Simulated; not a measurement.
# Au7K4Ge2, r2SCAN: a self-consistent calculation at fixed positions

Program: an electronic-structure code (development build), plane waves with its own PAW datasets. The cell matches entry 1510586 of the Crystallography Open Database, at 1.032 times its volume per atom.

## Input

Lengths are in Å, energies in eV and positions fractional. Keys for the starting density, mixing and convergence are left out.

```yaml
crystal:
  lattice:
    - [6.478804, 0.0, 0.0]
    - [-3.239402, 5.61081, 0.0]
    - [0.0, -3.740537, 9.402401]
  atoms:
    - { symbol: Au, position: [0.0, 0.0, 0.0] }
    - { symbol: K, position: [0.189, 0.378, 0.567] }
    - { symbol: K, position: [0.811, 0.622, 0.433] }
    - { symbol: Au, position: [0.77663, 0.98606, 0.76269] }
    - { symbol: Au, position: [0.77663, 0.55326, 0.76269] }
    - { symbol: Au, position: [0.20943, 0.98606, 0.76269] }
    - { symbol: Au, position: [0.22337, 0.01394, 0.23731] }
    - { symbol: Au, position: [0.79057, 0.01394, 0.23731] }
    - { symbol: Au, position: [0.22337, 0.44674, 0.23731] }
    - { symbol: Ge, position: [0.4551, 0.9102, 0.3653] }
    - { symbol: Ge, position: [0.5449, 0.0898, 0.6347] }
    - { symbol: K, position: [0.3144, 0.6288, 0.9432] }
    - { symbol: K, position: [0.6856, 0.3712, 0.0568] }
kpoints:
  mp_grid: { grid: [3, 4, 2], shift: [0.0, 0.0, 0.5] }
magnetization:
  spin_polarized: false
scf:
  occupations: { method: fermi_dirac, width: 0.1042 }
  lower_state_search: "off"
hamiltonian:
  pseudopotentials: { kind: paw }
  xc: r2scan
basis:
  ecutwfc: 500
```

## Result

- Free energy: -106925.2019 eV per cell, -8225.0155 eV per atom (its zero depends on the PAW datasets)
- Energy extrapolated to zero smearing: -106925.1535 eV per cell
- Valence electrons: 197
- k-points at the start of the run: 12
- Spin: not polarised

Electrons near each atom are the smooth valence density's integral over a sphere (radii in Å: Au 1.40, K 1.40, Ge 1.40). The spheres may overlap, only waves up to 11 Å⁻¹ are summed, and the values aren't ionic charges.

| Atom | Electrons |
|---|---|
| Au 1 | 17.91 |
| K 2 | 7.84 |
| K 3 | 7.84 |
| Au 4 | 17.93 |
| Au 5 | 17.92 |
| Au 6 | 17.93 |
| Au 7 | 17.93 |
| Au 8 | 17.93 |
| Au 9 | 17.92 |
| Ge 10 | 13.20 |
| Ge 11 | 13.20 |
| K 12 | 7.82 |
| K 13 | 7.82 |

Long-wave Fourier components of the smooth valence density, as its integral over the cell times exp(-iG·r), in electrons:

| h k l | d, Å | Re | Im |
|---|---|---|---|
| 0 0 1 | 9.402 | 9.33 | 0.00 |
| 0 1 -1 | 5.503 | 11.4 | 0.00 |
| 1 0 0 | 5.503 | 11.4 | 0.00 |
| 1 -1 0 | 5.503 | 11.4 | 0.00 |
| 0 1 0 | 5.213 | 50.4 | 0.00 |
| 1 0 -1 | 5.213 | 50.4 | 0.00 |
| 1 -1 1 | 5.213 | 50.4 | 0.00 |
| 0 0 2 | 4.701 | -60.0 | 0.00 |
| 0 1 -2 | 4.391 | -4.02 | 0.00 |
| 1 0 1 | 4.391 | -4.00 | 0.00 |
| 1 -1 -1 | 4.391 | -4.00 | 0.00 |
| 0 1 1 | 3.978 | -0.66 | 0.00 |
| 1 0 -2 | 3.978 | -0.66 | 0.00 |
| 1 -1 2 | 3.978 | -0.66 | 0.00 |

This state isn't known to be the ground state.
